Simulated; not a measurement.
# Ni2Rh4Se8, PBE: a self-consistent calculation at fixed positions

Program: an electronic-structure code (development build), plane waves with its own PAW datasets. The cell is strained, with displaced atoms. It was generated, and needn't be a real material.

## Input

Lengths are in Å, energies in eV and positions fractional. Keys for the starting density, mixing and convergence are left out.

```yaml
crystal:
  lattice:
    - [2.856664, 1.797359, 5.546311]
    - [6.20934, 0.033838, -0.056084]
    - [0.039311, 7.273771, -0.049654]
  atoms:
    - { symbol: Ni, position: [0.004686, 0.998743, 0.996534] }
    - { symbol: Ni, position: [0.007657, 0.995368, 0.501287] }
    - { symbol: Rh, position: [0.532141, 0.710048, 0.867563] }
    - { symbol: Rh, position: [0.544268, 0.706491, 0.360739] }
    - { symbol: Rh, position: [0.471876, 0.286499, 0.62524] }
    - { symbol: Rh, position: [0.47355, 0.286273, 0.135718] }
    - { symbol: Se, position: [0.72533, 0.982861, 0.325668] }
    - { symbol: Se, position: [0.734207, 0.978846, 0.812564] }
    - { symbol: Se, position: [0.265634, 0.019079, 0.181329] }
    - { symbol: Se, position: [0.266521, 0.017059, 0.683168] }
    - { symbol: Se, position: [0.765653, 0.454205, 0.56083] }
    - { symbol: Se, position: [0.754208, 0.457707, 0.056563] }
    - { symbol: Se, position: [0.234413, 0.541253, 0.94637] }
    - { symbol: Se, position: [0.224914, 0.549565, 0.444145] }
kpoints:
  mp_grid: { grid: [3, 3, 3], shift: [0.5, 0.0, 0.0] }
magnetization:
  spin_polarized: false
scf:
  occupations: { method: fermi_dirac }
  lower_state_search: "off"
hamiltonian:
  pseudopotentials: { kind: paw }
  xc: pbe
basis:
  ecutwfc: 420
```

## Result

- Free energy: -81048.1397 eV per cell, -5789.1528 eV per atom (its zero depends on the PAW datasets)
- Energy extrapolated to zero smearing: -81048.0129 eV per cell
- Valence electrons: 232
- k-points at the start of the run: 14
- Spin: not polarised

Electrons near each atom are the smooth valence density's integral over a sphere (radii in Å: Ni 1.38, Rh 1.40, Se 1.40). The spheres may overlap, only waves up to 11 Å⁻¹ are summed, and the values aren't ionic charges.

| Atom | Electrons |
|---|---|
| Ni 1 | 17.62 |
| Ni 2 | 17.67 |
| Rh 3 | 16.48 |
| Rh 4 | 16.44 |
| Rh 5 | 16.44 |
| Rh 6 | 16.45 |
| Se 7 | 15.14 |
| Se 8 | 15.08 |
| Se 9 | 15.09 |
| Se 10 | 15.10 |
| Se 11 | 15.18 |
| Se 12 | 15.27 |
| Se 13 | 15.12 |
| Se 14 | 15.13 |

Long-wave Fourier components of the smooth valence density, as the integral over the cell of the density times exp(-iG·r), in electrons:

| h k l | d, Å | Re | Im |
|---|---|---|---|
| 0 0 1 | 6.943 | -0.97 | 0.13 |
| 1 0 0 | 5.584 | -25.7 | 0.75 |
| 0 1 0 | 5.552 | 20.3 | 0.78 |
| 1 1 0 | 5.298 | 32.3 | -0.59 |
| 1 0 1 | 5.168 | -1.21 | 0.80 |
| 0 1 -1 | 4.625 | -0.74 | -0.89 |
| 1 1 1 | 4.592 | 1.92 | -1.07 |
| 0 1 1 | 4.095 | -1.34 | 1.51 |
| 1 1 -1 | 3.913 | 1.22 | -2.99 |
| 1 0 -1 | 3.829 | -0.98 | -2.79 |
| 0 0 2 | 3.471 | 28.9 | -0.42 |
| 1 0 2 | 3.444 | 25.9 | -0.64 |
| 1 -1 1 | 3.291 | 0.86 | 0.92 |
| 1 -1 0 | 3.272 | 31.6 | -3.34 |

This state isn't known to be the ground state. Spin polarisation was switched off, and a magnetic state may lie much lower.
